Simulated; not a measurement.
# La4Mg8, r2SCAN: a self-consistent calculation at fixed positions

Program: an electronic-structure code (development build), plane waves with its own PAW datasets. The cell is disordered. It was generated, and needn't be a real material.

## Input

Lengths are in Å, energies in eV and positions fractional. Keys for the starting density, mixing and convergence are left out.

```yaml
crystal:
  lattice:
    - [8.514434, 0.220754, -0.317834]
    - [0.608292, 5.801849, 1.309567]
    - [0.354597, 0.206974, 7.823629]
  atoms:
    - { symbol: La, position: [0.456062, 0.47813, 0.292219] }
    - { symbol: La, position: [0.30959, 0.161503, 0.721953] }
    - { symbol: La, position: [0.635741, 0.978115, 0.036685] }
    - { symbol: La, position: [0.854749, 0.816019, 0.462606] }
    - { symbol: Mg, position: [0.745723, 0.299629, 0.641876] }
    - { symbol: Mg, position: [0.46107, 0.584801, 0.834033] }
    - { symbol: Mg, position: [0.981641, 0.063324, 0.905724] }
    - { symbol: Mg, position: [0.121501, 0.669878, 0.781788] }
    - { symbol: Mg, position: [0.471662, 0.933904, 0.424065] }
    - { symbol: Mg, position: [0.076049, 0.242945, 0.37672] }
    - { symbol: Mg, position: [0.81419, 0.488865, 0.960363] }
    - { symbol: Mg, position: [0.238703, 0.981732, 0.149917] }
kpoints:
  mp_grid: { grid: [2, 3, 3], shift: [0.5, 0.5, 0.5] }
magnetization:
  spin_polarized: false
scf:
  occupations: { method: fermi_dirac, width: 0.0222 }
  lower_state_search: "off"
hamiltonian:
  pseudopotentials: { kind: paw }
  xc: r2scan
basis:
  ecutwfc: 500
```

## Result

- Free energy: -40466.5715 eV per cell, -3372.2143 eV per atom (its zero depends on the PAW datasets)
- Energy extrapolated to zero smearing: -40466.5618 eV per cell
- Valence electrons: 124
- k-points at the start of the run: 9
- Spin: not polarised

Electrons near each atom are the smooth valence density's integral over a sphere (radii in Å: La 1.40, Mg 1.40). The spheres may overlap, only waves up to 11 Å⁻¹ are summed, and the values aren't ionic charges.

| Atom | Electrons |
|---|---|
| La 1 | 8.18 |
| La 2 | 8.24 |
| La 3 | 8.22 |
| La 4 | 8.14 |
| Mg 5 | 8.85 |
| Mg 6 | 8.87 |
| Mg 7 | 8.95 |
| Mg 8 | 8.84 |
| Mg 9 | 8.98 |
| Mg 10 | 8.79 |
| Mg 11 | 8.82 |
| Mg 12 | 8.89 |

Long-wave Fourier components of the smooth valence density, as its integral over the cell times exp(-iG·r), in electrons:

| h k l | d, Å | Re | Im |
|---|---|---|---|
| 1 0 0 | 8.461 | -2.85 | -1.80 |
| 0 0 1 | 7.586 | 4.02 | 9.55 |
| 0 1 0 | 5.749 | 9.57 | -3.97 |
| 1 0 -1 | 5.710 | 7.14 | -5.48 |
| 1 0 1 | 5.588 | -1.31 | 8.56 |
| 0 1 1 | 5.257 | -0.62 | -7.55 |
| 1 1 0 | 5.045 | 5.42 | -15.3 |
| 1 1 1 | 4.668 | 2.07 | 7.87 |
| 1 -1 0 | 4.510 | 2.62 | -2.34 |
| 1 -1 -1 | 4.287 | -4.16 | 3.44 |
| 2 0 0 | 4.231 | 4.30 | 5.28 |
| 0 1 -1 | 4.114 | -1.69 | 17.7 |
| 1 1 -1 | 3.851 | 19.3 | -17.7 |
| 0 0 2 | 3.793 | -0.62 | 20.9 |

This state isn't known to be the ground state.
